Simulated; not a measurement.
# Ti10Co2Sb4, a composed functional: a self-consistent calculation at fixed positions

Program: an electronic-structure code (development build), plane waves with its own PAW datasets. The cell is a known structure type with other elements put in, at an estimated volume. It was generated, and needn't be a real material.

## Input

Lengths are in Å, energies in eV and positions fractional. Keys for the starting density, mixing and convergence are left out.

```yaml
crystal:
  lattice:
    - [0.0, 0.0, 5.353503]
    - [5.281975, -5.281975, 2.676752]
    - [5.281975, 5.281975, -2.676752]
  atoms:
    - { symbol: Ti, position: [0.2105, 0.8587, 0.2797] }
    - { symbol: Ti, position: [0.0692, 0.7203, 0.8587] }
    - { symbol: Ti, position: [0.7895, 0.1413, 0.7203] }
    - { symbol: Ti, position: [0.9308, 0.2797, 0.1413] }
    - { symbol: Ti, position: [0.2895, 0.2797, 0.8587] }
    - { symbol: Ti, position: [0.4308, 0.8587, 0.7203] }
    - { symbol: Ti, position: [0.7105, 0.7203, 0.1413] }
    - { symbol: Ti, position: [0.5692, 0.1413, 0.2797] }
    - { symbol: Ti, position: [0.75, 0.5, 0.5] }
    - { symbol: Ti, position: [0.25, 0.5, 0.5] }
    - { symbol: Co, position: [0.25, 0.0, 0.0] }
    - { symbol: Co, position: [0.75, 0.0, 0.0] }
    - { symbol: Sb, position: [0.6635, 0.5, 0.827] }
    - { symbol: Sb, position: [0.1635, 0.173, 0.5] }
    - { symbol: Sb, position: [0.3365, 0.5, 0.173] }
    - { symbol: Sb, position: [0.8365, 0.827, 0.5] }
kpoints:
  mp_grid: { grid: [4, 3, 3], shift: [0.5, 0.0, 0.0] }
magnetization:
  spin_polarized: false
scf:
  occupations: { method: fermi_dirac }
  lower_state_search: "off"
hamiltonian:
  pseudopotentials: { kind: paw }
  xc: { exchange: { slater: 0.24, rpbe: 0.76 }, correlation: pbe }
basis:
  ecutwfc: 420
```

## Result

- Free energy: -60844.4959 eV per cell, -3802.7810 eV per atom (its zero depends on the PAW datasets)
- Energy extrapolated to zero smearing: -60844.1200 eV per cell
- Valence electrons: 214
- k-points at the start of the run: 12
- Spin: not polarised

Electrons near each atom are the smooth valence density's integral over a sphere (radii in Å: Ti 1.40, Co 1.39, Sb 1.40). The spheres may overlap, only waves up to 11 Å⁻¹ are summed, and the values aren't ionic charges.

| Atom | Electrons |
|---|---|
| Ti 1 | 10.74 |
| Ti 2 | 10.74 |
| Ti 3 | 10.74 |
| Ti 4 | 10.74 |
| Ti 5 | 10.74 |
| Ti 6 | 10.74 |
| Ti 7 | 10.74 |
| Ti 8 | 10.74 |
| Ti 9 | 10.95 |
| Ti 10 | 10.95 |
| Co 11 | 16.68 |
| Co 12 | 16.68 |
| Sb 13 | 13.33 |
| Sb 14 | 13.33 |
| Sb 15 | 13.33 |
| Sb 16 | 13.33 |

Long-wave Fourier components of the smooth valence density, as its integral over the cell times exp(-iG·r), in electrons:

| h k l | d, Å | Re | Im |
|---|---|---|---|
| 0 1 0 | 7.470 | 15.4 | 0.00 |
| 0 0 1 | 7.470 | 15.4 | 0.00 |
| 0 1 1 | 5.282 | 18.6 | 0.00 |
| 0 1 -1 | 5.282 | 18.6 | 0.00 |
| 0 2 0 | 3.735 | 15.3 | 0.00 |
| 0 0 2 | 3.735 | 15.3 | 0.00 |
| 1 2 -1 | 3.542 | 12.8 | 0.00 |
| 1 1 -2 | 3.542 | -12.8 | 0.00 |
| 1 0 -2 | 3.542 | 12.8 | 0.00 |
| 1 1 1 | 3.542 | 12.8 | 0.00 |
| 1 2 0 | 3.542 | -12.8 | 0.00 |
| 1 -1 -1 | 3.542 | -12.8 | 0.00 |
| 1 0 1 | 3.542 | -12.8 | 0.00 |
| 1 -1 0 | 3.542 | 12.8 | 0.00 |

This state isn't known to be the ground state.
